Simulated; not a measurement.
# LaBi2O4I, r2SCAN: a self-consistent calculation at fixed positions

Program: an electronic-structure code (development build), plane waves with its own PAW datasets. The cell matches entry 1526533 of the Crystallography Open Database, at 1.008 times its volume per atom.

## Input

Lengths are in Å, energies in eV and positions fractional. Keys for the starting density, mixing and convergence are left out.

```yaml
crystal:
  lattice:
    - [4.011315, 0.0, 0.0]
    - [0.0, 4.011315, 0.0]
    - [0.0, 0.0, 9.680893]
  atoms:
    - { symbol: La, position: [0.0, 0.0, 0.0] }
    - { symbol: Bi, position: [0.5, 0.5, 0.7344] }
    - { symbol: Bi, position: [0.5, 0.5, 0.2656] }
    - { symbol: O, position: [0.5, 0.0, 0.847] }
    - { symbol: O, position: [0.0, 0.5, 0.847] }
    - { symbol: O, position: [0.5, 0.0, 0.153] }
    - { symbol: O, position: [0.0, 0.5, 0.153] }
    - { symbol: I, position: [0.0, 0.0, 0.5] }
kpoints:
  mp_grid: { grid: [5, 5, 2], shift: [0.5, 0.5, 0.5] }
magnetization:
  spin_polarized: false
scf:
  occupations: { method: fermi_dirac, width: 0.0342 }
  lower_state_search: "off"
hamiltonian:
  pseudopotentials: { kind: paw }
  xc: r2scan
basis:
  ecutwfc: 500
```

## Result

- Free energy: -40895.1215 eV per cell, -5111.8902 eV per atom (its zero depends on the PAW datasets)
- Energy extrapolated to zero smearing: -40895.1215 eV per cell
- Valence electrons: 82
- k-points at the start of the run: 6
- Spin: not polarised

Electrons near each atom are the smooth valence density's integral over a sphere (radii in Å: La 1.40, Bi 1.40, O 0.95, I 1.40). The spheres may overlap, only waves up to 11 Å⁻¹ are summed, and the values aren't ionic charges.

| Atom | Electrons |
|---|---|
| La 1 | 8.23 |
| Bi 2 | 12.63 |
| Bi 3 | 12.63 |
| O 4 | 5.70 |
| O 5 | 5.70 |
| O 6 | 5.70 |
| O 7 | 5.70 |
| I 8 | 15.14 |

Long-wave Fourier components of the smooth valence density, as its integral over the cell times exp(-iG·r), in electrons:

| h k l | d, Å | Re | Im |
|---|---|---|---|
| 0 0 1 | 9.681 | 4.47 | 0.00 |
| 0 0 2 | 4.840 | -8.73 | 0.00 |
| 0 1 0 | 4.011 | -1.37 | 0.00 |
| 1 0 0 | 4.011 | -1.37 | 0.00 |
| 0 1 1 | 3.706 | -4.41 | 0.00 |
| 0 1 -1 | 3.706 | -4.41 | 0.00 |
| 1 0 1 | 3.706 | -4.41 | 0.00 |
| 1 0 -1 | 3.706 | -4.41 | 0.00 |
| 0 0 3 | 3.227 | -19.7 | 0.00 |
| 0 1 2 | 3.089 | 30.4 | 0.00 |
| 0 1 -2 | 3.089 | 30.4 | 0.00 |
| 1 0 2 | 3.089 | 30.4 | 0.00 |
| 1 0 -2 | 3.089 | 30.4 | 0.00 |
| 1 1 0 | 2.836 | 10.4 | 0.00 |

This state isn't known to be the ground state.
